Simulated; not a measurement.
# BeSb, PBE: a self-consistent calculation at fixed positions

Program: an electronic-structure code (development build), plane waves with its own PAW datasets. The cell is a known structure type with other elements put in, at an estimated volume. It was generated, and needn't be a real material.

## Input

Lengths are in Å, energies in eV and positions fractional. Keys for the starting density, mixing and convergence are left out.

```yaml
crystal:
  lattice:
    - [0.0, 2.693988, 2.693988]
    - [2.693988, 0.0, 2.693988]
    - [2.693988, 2.693988, 0.0]
  atoms:
    - { symbol: Be, position: [0.0, 0.0, 0.0] }
    - { symbol: Sb, position: [0.5, 0.5, 0.5] }
kpoints:
  mp_grid: { grid: [6, 6, 6], shift: [0.0, 0.0, 0.0] }
magnetization:
  spin_polarized: false
scf:
  occupations: { method: fermi_dirac, width: 0.0406 }
  lower_state_search: "off"
hamiltonian:
  pseudopotentials: { kind: paw }
  xc: pbe
basis:
  ecutwfc: 420
```

## Result

- Free energy: -6576.4289 eV per cell, -3288.2145 eV per atom (its zero depends on the PAW datasets)
- Energy extrapolated to zero smearing: -6576.4249 eV per cell
- Valence electrons: 17
- k-points at the start of the run: 16
- Spin: not polarised

Electrons near each atom are the smooth valence density's integral over a sphere (radii in Å: Be 1.31, Sb 1.40). The spheres may overlap, only waves up to 11 Å⁻¹ are summed, and the values aren't ionic charges.

| Atom | Electrons |
|---|---|
| Be 1 | 1.63 |
| Sb 2 | 13.08 |

Long-wave Fourier components of the smooth valence density, as its integral over the cell times exp(-iG·r), in electrons:

| h k l | d, Å | Re | Im |
|---|---|---|---|
| 0 1 0 | 3.111 | -8.56 | 0.00 |
| 1 0 0 | 3.111 | -8.56 | 0.00 |
| 1 1 1 | 3.111 | -8.56 | 0.00 |
| 0 0 1 | 3.111 | -8.56 | 0.00 |
| 0 1 1 | 2.694 | 8.36 | 0.00 |
| 1 0 1 | 2.694 | 8.36 | 0.00 |
| 1 1 0 | 2.694 | 8.36 | 0.00 |
| 1 -1 0 | 1.905 | 5.47 | 0.00 |
| 1 2 1 | 1.905 | 5.47 | 0.00 |
| 2 1 1 | 1.905 | 5.47 | 0.00 |
| 0 1 -1 | 1.905 | 5.47 | 0.00 |
| 1 0 -1 | 1.905 | 5.47 | 0.00 |
| 1 1 2 | 1.905 | 5.47 | 0.00 |
| 1 -1 1 | 1.625 | -4.51 | 0.00 |

This state isn't known to be the ground state.
